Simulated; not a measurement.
# V2N4, a composed functional: a self-consistent calculation at fixed positions

Program: an electronic-structure code (development build), plane waves with its own PAW datasets. The cell is a known structure type with other elements put in, at an estimated volume. It was generated, and needn't be a real material.

## Input

Lengths are in Å, energies in eV and positions fractional. Keys for the starting density, mixing and convergence are left out.

```yaml
crystal:
  lattice:
    - [4.62384, 0.0, 0.0]
    - [0.0, 4.62384, 0.0]
    - [0.0, 0.0, 3.140906]
  atoms:
    - { symbol: V, position: [0.0, 0.0, 0.0], spin: 2.0 }
    - { symbol: V, position: [0.5, 0.5, 0.5], spin: -2.0 }
    - { symbol: "N", position: [0.3053, 0.3053, 0.0] }
    - { symbol: "N", position: [0.1947, 0.8053, 0.5] }
    - { symbol: "N", position: [0.6947, 0.6947, 0.0] }
    - { symbol: "N", position: [0.8053, 0.1947, 0.5] }
kpoints:
  mp_grid: { grid: [4, 4, 6], shift: [0, 0, 0] }
magnetization:
  spin_polarized: true
scf:
  occupations: { method: fermi_dirac }
hamiltonian:
  pseudopotentials: { kind: paw }
  xc: { exchange: pbe, correlation: pbe, exx: { coeff: 0.319 } }
basis:
  ecutwfc: 420
```

## Result

- Free energy: -7355.8262 eV per cell, -1225.9710 eV per atom (its zero depends on the PAW datasets)
- Energy extrapolated to zero smearing: -7355.8244 eV per cell
- Valence electrons: 46
- k-points at the start of the run: 28
- Spin: collinear
- Total spin moment of the cell: about -2.0 μB

Electrons near each atom are the smooth valence density's integral over a sphere (radii in Å: V 1.40, N 1.02). The spheres may overlap, only waves up to 11 Å⁻¹ are summed, and the values aren't ionic charges. The spin moments are the program's own, from other spheres that don't overlap.

| Atom | Electrons | Spin moment, μB |
|---|---|---|
| V 1 | 12.84 | 0.76 |
| V 2 | 12.84 | 0.76 |
| N 3 | 4.76 | -0.79 |
| N 4 | 4.76 | -0.79 |
| N 5 | 4.76 | -0.79 |
| N 6 | 4.76 | -0.79 |

Long-wave Fourier components of the smooth valence density, as its integral over the cell times exp(-iG·r), in electrons:

| h k l | d, Å | Re | Im |
|---|---|---|---|
| 1 1 0 | 3.269 | 18.9 | 0.00 |
| 1 -1 0 | 3.269 | 18.9 | 0.00 |
| 0 1 1 | 2.598 | 10.6 | 0.00 |
| 0 1 -1 | 2.598 | 10.6 | 0.00 |
| 1 0 1 | 2.598 | 10.6 | 0.00 |
| 1 0 -1 | 2.598 | 10.6 | 0.00 |
| 0 2 0 | 2.312 | 5.07 | 0.00 |
| 2 0 0 | 2.312 | 5.07 | 0.00 |
| 1 1 1 | 2.265 | -8.81 | 0.00 |
| 1 1 -1 | 2.265 | -8.81 | 0.00 |
| 1 -1 1 | 2.265 | 8.81 | 0.00 |
| 1 -1 -1 | 2.265 | 8.81 | 0.00 |
| 1 2 0 | 2.068 | 5.13 | 0.00 |
| 1 -2 0 | 2.068 | -5.13 | 0.00 |

This state isn't known to be the ground state.
